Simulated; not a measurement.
# Hg4Na4F6, a composed functional: a self-consistent calculation at fixed positions

Program: an electronic-structure code (development build), plane waves with its own PAW datasets. The cell is a known structure type with other elements put in, at an estimated volume, with no exact symmetry. It was generated, and needn't be a real material.

## Input

Lengths are in Å, energies in eV and positions fractional. Keys for the starting density, mixing and convergence are left out.

```yaml
crystal:
  lattice:
    - [6.34580272, 0.03832282, -0.01372643]
    - [0.03919166, 6.64622442, 0.06843617]
    - [-2.98117529, 0.04208411, 5.69870899]
  atoms:
    - { symbol: Hg, position: [0.358939, 0.133309, 0.073686] }
    - { symbol: Hg, position: [0.646123, 0.621862, 0.414654] }
    - { symbol: Hg, position: [0.650518, 0.881287, 0.921215] }
    - { symbol: Hg, position: [0.330993, 0.364048, 0.577498] }
    - { symbol: Na, position: [0.135762, 0.828644, 0.409174] }
    - { symbol: Na, position: [0.842193, 0.322558, 0.092493] }
    - { symbol: Na, position: [0.872155, 0.140457, 0.577086] }
    - { symbol: Na, position: [0.143424, 0.664406, 0.894938] }
    - { symbol: F, position: [0.376612, 0.447018, 0.262639] }
    - { symbol: F, position: [0.617008, 0.897284, 0.234543] }
    - { symbol: F, position: [0.551382, 0.55473, 0.685987] }
    - { symbol: F, position: [0.393213, 0.082938, 0.772215] }
    - { symbol: F, position: [0.00857, 0.974787, 0.986333] }
    - { symbol: F, position: [0.989661, 0.540266, 0.5186] }
kpoints:
  mp_grid: { grid: [3, 3, 3], shift: [0.5, 0.5, 0.0] }
magnetization:
  spin_polarized: false
scf:
  occupations: { method: methfessel_paxton, width: 0.0292 }
  lower_state_search: "off"
hamiltonian:
  pseudopotentials: { kind: paw }
  xc:
    exchange: { pbe: { weight: 1.0, kappa: 1.202, mu: 0.1743 } }
    correlation: { pbe: { weight: 1.0, beta: 0.0768 } }
basis:
  ecutwfc: 420
```

## Result

- Free energy: -65699.1715 eV per cell, -4692.7980 eV per atom (its zero depends on the PAW datasets)
- Energy extrapolated to zero smearing: -65699.1716 eV per cell
- Valence electrons: 158
- k-points at the start of the run: 14
- Spin: not polarised

Electrons near each atom are the smooth valence density's integral over a sphere (radii in Å: Hg 1.40, Na 1.40, F 0.96). The spheres may overlap, only waves up to 11 Å⁻¹ are summed, and the values aren't ionic charges.

| Atom | Electrons |
|---|---|
| Hg 1 | 18.77 |
| Hg 2 | 19.04 |
| Hg 3 | 18.90 |
| Hg 4 | 19.18 |
| Na 5 | 8.21 |
| Na 6 | 8.19 |
| Na 7 | 8.21 |
| Na 8 | 8.25 |
| F 9 | 6.78 |
| F 10 | 6.77 |
| F 11 | 6.89 |
| F 12 | 6.83 |
| F 13 | 6.70 |
| F 14 | 6.74 |

Long-wave Fourier components of the smooth valence density, as its integral over the cell times exp(-iG·r), in electrons:

| h k l | d, Å | Re | Im |
|---|---|---|---|
| 0 1 0 | 6.645 | 0.46 | 1.74 |
| 0 0 1 | 5.691 | -1.72 | 0.38 |
| 1 0 0 | 5.616 | -27.5 | -2.75 |
| 1 0 -1 | 5.468 | -7.16 | -0.76 |
| 0 1 1 | 4.368 | 43.5 | 0.08 |
| 1 1 0 | 4.333 | -22.0 | 6.33 |
| 0 1 -1 | 4.279 | 39.5 | -4.26 |
| 1 -1 0 | 4.247 | 25.5 | 1.18 |
| 1 -1 -1 | 4.223 | -14.6 | -0.12 |
| 1 1 -1 | 4.221 | -6.96 | 3.46 |
| 0 2 0 | 3.322 | 9.22 | -2.29 |
| 1 0 1 | 3.302 | 2.22 | 2.41 |
| 1 0 -2 | 3.212 | 30.5 | 0.35 |
| 2 0 -1 | 3.171 | 0.64 | -3.45 |

This state isn't known to be the ground state.
